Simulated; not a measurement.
# Mg15S16, r2SCAN: a self-consistent calculation at fixed positions

Program: an electronic-structure code (development build), plane waves with its own PAW datasets. The cell is a crystal's, with a point defect. It was generated, and needn't be a real material.

## Input

Lengths are in Å, energies in eV and positions fractional. Keys for the starting density, mixing and convergence are left out.

```yaml
crystal:
  lattice:
    - [-5.26739771, 5.26739771, 5.26739771]
    - [5.26739771, -5.26739771, 5.26739771]
    - [5.26739771, 5.26739771, -5.26739771]
  atoms:
    - { symbol: Mg, position: [0.0, 0.25, 0.75] }
    - { symbol: Mg, position: [0.0, 0.5, 0.5] }
    - { symbol: Mg, position: [0.0, 0.75, 0.25] }
    - { symbol: Mg, position: [0.25, 0.0, 0.75] }
    - { symbol: Mg, position: [0.25, 0.25, 0.5] }
    - { symbol: Mg, position: [0.25, 0.5, 0.25] }
    - { symbol: Mg, position: [0.25, 0.75, 0.0] }
    - { symbol: Mg, position: [0.5, 0.0, 0.5] }
    - { symbol: Mg, position: [0.5, 0.25, 0.25] }
    - { symbol: Mg, position: [0.5, 0.5, 0.0] }
    - { symbol: Mg, position: [0.5, 0.75, 0.75] }
    - { symbol: Mg, position: [0.75, 0.0, 0.25] }
    - { symbol: Mg, position: [0.75, 0.25, 0.0] }
    - { symbol: Mg, position: [0.75, 0.5, 0.75] }
    - { symbol: Mg, position: [0.75, 0.75, 0.5] }
    - { symbol: S, position: [0.5, 0.5, 0.5] }
    - { symbol: S, position: [0.5, 0.75, 0.25] }
    - { symbol: S, position: [0.5, 0.0, 0.0] }
    - { symbol: S, position: [0.5, 0.25, 0.75] }
    - { symbol: S, position: [0.75, 0.5, 0.25] }
    - { symbol: S, position: [0.75, 0.75, 0.0], spin: 0.3333 }
    - { symbol: S, position: [0.75, 0.0, 0.75], spin: 0.3333 }
    - { symbol: S, position: [0.75, 0.25, 0.5] }
    - { symbol: S, position: [0.0, 0.5, 0.0] }
    - { symbol: S, position: [0.0, 0.75, 0.75], spin: 0.3333 }
    - { symbol: S, position: [0.0, 0.0, 0.5] }
    - { symbol: S, position: [0.0, 0.25, 0.25], spin: 0.3333 }
    - { symbol: S, position: [0.25, 0.5, 0.75] }
    - { symbol: S, position: [0.25, 0.75, 0.5] }
    - { symbol: S, position: [0.25, 0.0, 0.25], spin: 0.3333 }
    - { symbol: S, position: [0.25, 0.25, 0.0], spin: 0.3333 }
kpoints:
  mp_grid: { grid: [3, 3, 3], shift: [0.0, 0.0, 0.0] }
magnetization:
  spin_polarized: true
scf:
  occupations: { method: fermi_dirac }
hamiltonian:
  pseudopotentials: { kind: paw }
  xc: r2scan
basis:
  ecutwfc: 500
```

## Result

- Free energy: -43436.5233 eV per cell, -1401.1782 eV per atom (its zero depends on the PAW datasets)
- Energy extrapolated to zero smearing: -43436.3268 eV per cell
- Valence electrons: 246
- k-points at the start of the run: 4
- Spin: collinear, with every site's spin moment under 0.01 μB

Electrons near each atom are the smooth valence density's integral over a sphere (radii in Å: Mg 1.40, S 1.32). The spheres may overlap, only waves up to 11 Å⁻¹ are summed, and the values aren't ionic charges.

| Atom | Electrons |
|---|---|
| Mg 1 | 8.90 |
| Mg 2 | 8.93 |
| Mg 3 | 8.90 |
| Mg 4 | 8.90 |
| Mg 5 | 8.90 |
| Mg 6 | 8.90 |
| Mg 7 | 8.90 |
| Mg 8 | 8.93 |
| Mg 9 | 8.90 |
| Mg 10 | 8.93 |
| Mg 11 | 8.90 |
| Mg 12 | 8.90 |
| Mg 13 | 8.90 |
| Mg 14 | 8.90 |
| Mg 15 | 8.90 |
| S 16 | 5.46 |
| S 17 | 5.46 |
| S 18 | 5.46 |
| S 19 | 5.46 |
| S 20 | 5.46 |
| S 21 | 5.36 |
| S 22 | 5.36 |
| S 23 | 5.46 |
| S 24 | 5.46 |
| S 25 | 5.36 |
| S 26 | 5.46 |
| S 27 | 5.36 |
| S 28 | 5.46 |
| S 29 | 5.46 |
| S 30 | 5.36 |
| S 31 | 5.36 |

Long-wave Fourier components of the smooth valence density, as its integral over the cell times exp(-iG·r), in electrons:

| h k l | d, Å | Re | Im |
|---|---|---|---|
| 0 0 1 | 7.449 | -9.07 | 0.00 |
| 0 1 0 | 7.449 | -9.07 | 0.00 |
| 0 1 -1 | 7.449 | -9.07 | 0.00 |
| 1 0 0 | 7.449 | -9.07 | 0.00 |
| 1 0 -1 | 7.449 | -9.07 | 0.00 |
| 1 -1 0 | 7.449 | -9.07 | 0.00 |
| 1 1 -1 | 5.267 | -8.39 | 0.00 |
| 1 -1 1 | 5.267 | -8.39 | 0.00 |
| 1 -1 -1 | 5.267 | -8.39 | 0.00 |
| 0 1 1 | 4.301 | -8.07 | 0.00 |
| 0 1 -2 | 4.301 | -8.07 | 0.00 |
| 0 2 -1 | 4.301 | -8.07 | 0.00 |
| 1 0 1 | 4.301 | -8.07 | 0.00 |
| 1 0 -2 | 4.301 | -8.07 | 0.00 |

This state isn't known to be the ground state.
